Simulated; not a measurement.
# Pb2F2Cl2Br, PBE: a self-consistent calculation at fixed positions

Program: an electronic-structure code (development build), plane waves with its own PAW datasets. The cell is a crystal's, with a point defect. It was generated, and needn't be a real material.

## Input

Lengths are in Å, energies in eV and positions fractional. Keys for the starting density, mixing and convergence are left out.

```yaml
crystal:
  lattice:
    - [4.50601, -0.014536, -0.104268]
    - [-0.014536, 4.46085, 0.128286]
    - [-0.183827, 0.226171, 7.73797]
  atoms:
    - { symbol: Pb, position: [0.228233, 0.230465, 0.205815] }
    - { symbol: Pb, position: [0.761312, 0.7558, 0.790908] }
    - { symbol: F, position: [0.289429, 0.768383, 0.011859] }
    - { symbol: F, position: [0.796289, 0.295588, 0.996429] }
    - { symbol: Cl, position: [0.256809, 0.281987, 0.642039] }
    - { symbol: Cl, position: [0.726119, 0.744857, 0.356965] }
    - { symbol: Br, position: [0.835604, 0.264959, 0.5119] }
kpoints:
  mp_grid: { grid: [4, 4, 3], shift: [0.5, 0.5, 0.0] }
magnetization:
  spin_polarized: false
scf:
  occupations: { method: gaussian, width: 0.0208 }
  lower_state_search: "off"
hamiltonian:
  pseudopotentials: { kind: paw }
  xc: pbe
basis:
  ecutwfc: 420
```

## Result

- Free energy: -30371.1027 eV per cell, -4338.7290 eV per atom (its zero depends on the PAW datasets)
- Energy extrapolated to zero smearing: -30371.1013 eV per cell
- Valence electrons: 63
- k-points at the start of the run: 24
- Spin: not polarised

Electrons near each atom are the smooth valence density's integral over a sphere (radii in Å: Pb 1.40, F 0.96, Cl 1.28, Br 1.40). The spheres may overlap, only waves up to 11 Å⁻¹ are summed, and the values aren't ionic charges.

| Atom | Electrons |
|---|---|
| Pb 1 | 11.68 |
| Pb 2 | 11.70 |
| F 3 | 6.62 |
| F 4 | 6.63 |
| Cl 5 | 6.37 |
| Cl 6 | 6.26 |
| Br 7 | 6.43 |

Long-wave Fourier components of the smooth valence density, as its integral over the cell times exp(-iG·r), in electrons:

| h k l | d, Å | Re | Im |
|---|---|---|---|
| 0 0 1 | 7.722 | 6.17 | 0.09 |
| 1 0 0 | 4.502 | 3.66 | 4.08 |
| 0 1 0 | 4.455 | -1.06 | -4.12 |
| 1 0 -1 | 3.971 | 10.6 | -3.95 |
| 0 1 1 | 3.959 | -9.21 | 2.56 |
| 0 0 2 | 3.861 | -1.64 | -1.52 |
| 1 0 1 | 3.813 | -11.8 | -3.51 |
| 0 1 -1 | 3.766 | 9.69 | 5.28 |
| 1 -1 0 | 3.174 | 9.08 | 3.03 |
| 1 1 0 | 3.160 | -10.1 | -7.83 |
| 1 -1 -1 | 3.015 | -9.16 | -1.21 |
| 0 1 2 | 3.005 | -15.6 | -2.74 |
| 1 0 -2 | 3.001 | 15.4 | 2.65 |
| 1 1 1 | 2.933 | 4.22 | -4.02 |

This state isn't known to be the ground state.
